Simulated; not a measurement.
# Cs2F6Ga, r2SCAN: a self-consistent calculation at fixed positions

Program: an electronic-structure code (development build), plane waves with its own PAW datasets. The cell is a crystal's, with a point defect. It was generated, and needn't be a real material.

## Input

Lengths are in Å, energies in eV and positions fractional. Keys for the starting density, mixing and convergence are left out.

```yaml
crystal:
  lattice:
    - [2.94981, 5.069075, 0.139205]
    - [-3.255585, 5.245615, 0.015665]
    - [0.100548, 0.072774, 5.105439]
  atoms:
    - { symbol: Cs, position: [0.32633, 0.32638, 0.29845] }
    - { symbol: Cs, position: [0.688481, 0.639691, 0.727293] }
    - { symbol: F, position: [0.12281, 0.136738, 0.769686] }
    - { symbol: F, position: [0.712947, 0.122143, 0.741597] }
    - { symbol: F, position: [0.099743, 0.774021, 0.79592] }
    - { symbol: F, position: [0.292803, 0.851732, 0.21976] }
    - { symbol: F, position: [0.888112, 0.856107, 0.2233] }
    - { symbol: F, position: [0.86147, 0.267748, 0.222604] }
    - { symbol: Ga, position: [0.98649, 0.99545, 0.996441] }
kpoints:
  mp_grid: { grid: [4, 4, 4], shift: [0.5, 0.0, 0.5] }
magnetization:
  spin_polarized: false
scf:
  occupations: { method: fermi_dirac }
  lower_state_search: "off"
hamiltonian:
  pseudopotentials: { kind: paw }
  xc: r2scan
total_charge: 1
basis:
  ecutwfc: 500
```

## Result

- Free energy: -20025.9427 eV per cell, -2225.1047 eV per atom (its zero depends on the PAW datasets)
- Energy extrapolated to zero smearing: -20025.7056 eV per cell
- Valence electrons: 72
- k-points at the start of the run: 32
- Spin: not polarised

Electrons near each atom are the smooth valence density's integral over a sphere (radii in Å: Cs 1.40, F 0.96, Ga 1.40). The spheres may overlap, only waves up to 11 Å⁻¹ are summed, and the values aren't ionic charges.

| Atom | Electrons |
|---|---|
| Cs 1 | 6.64 |
| Cs 2 | 6.65 |
| F 3 | 6.63 |
| F 4 | 6.57 |
| F 5 | 6.84 |
| F 6 | 6.56 |
| F 7 | 6.73 |
| F 8 | 6.63 |
| Ga 9 | 15.10 |

Long-wave Fourier components of the smooth valence density, as its integral over the cell times exp(-iG·r), in electrons:

| h k l | d, Å | Re | Im |
|---|---|---|---|
| 0 1 0 | 5.451 | 21.5 | 0.46 |
| 1 0 0 | 5.175 | 21.7 | 2.05 |
| 1 1 0 | 5.149 | 20.3 | 1.24 |
| 0 0 1 | 5.101 | 13.9 | 0.42 |
| 0 1 -1 | 3.761 | 13.0 | 1.05 |
| 1 0 1 | 3.726 | 10.5 | 1.21 |
| 0 1 1 | 3.689 | 12.0 | 4.91 |
| 1 1 1 | 3.681 | 13.7 | -0.01 |
| 1 1 -1 | 3.569 | 12.4 | 0.38 |
| 1 0 -1 | 3.546 | 16.1 | -1.36 |
| 1 -1 0 | 3.097 | 9.23 | -1.96 |
| 1 2 0 | 3.080 | 9.36 | 4.95 |
| 2 1 0 | 2.930 | 7.29 | 2.93 |
| 0 2 0 | 2.726 | -6.58 | 2.49 |

This state isn't known to be the ground state.
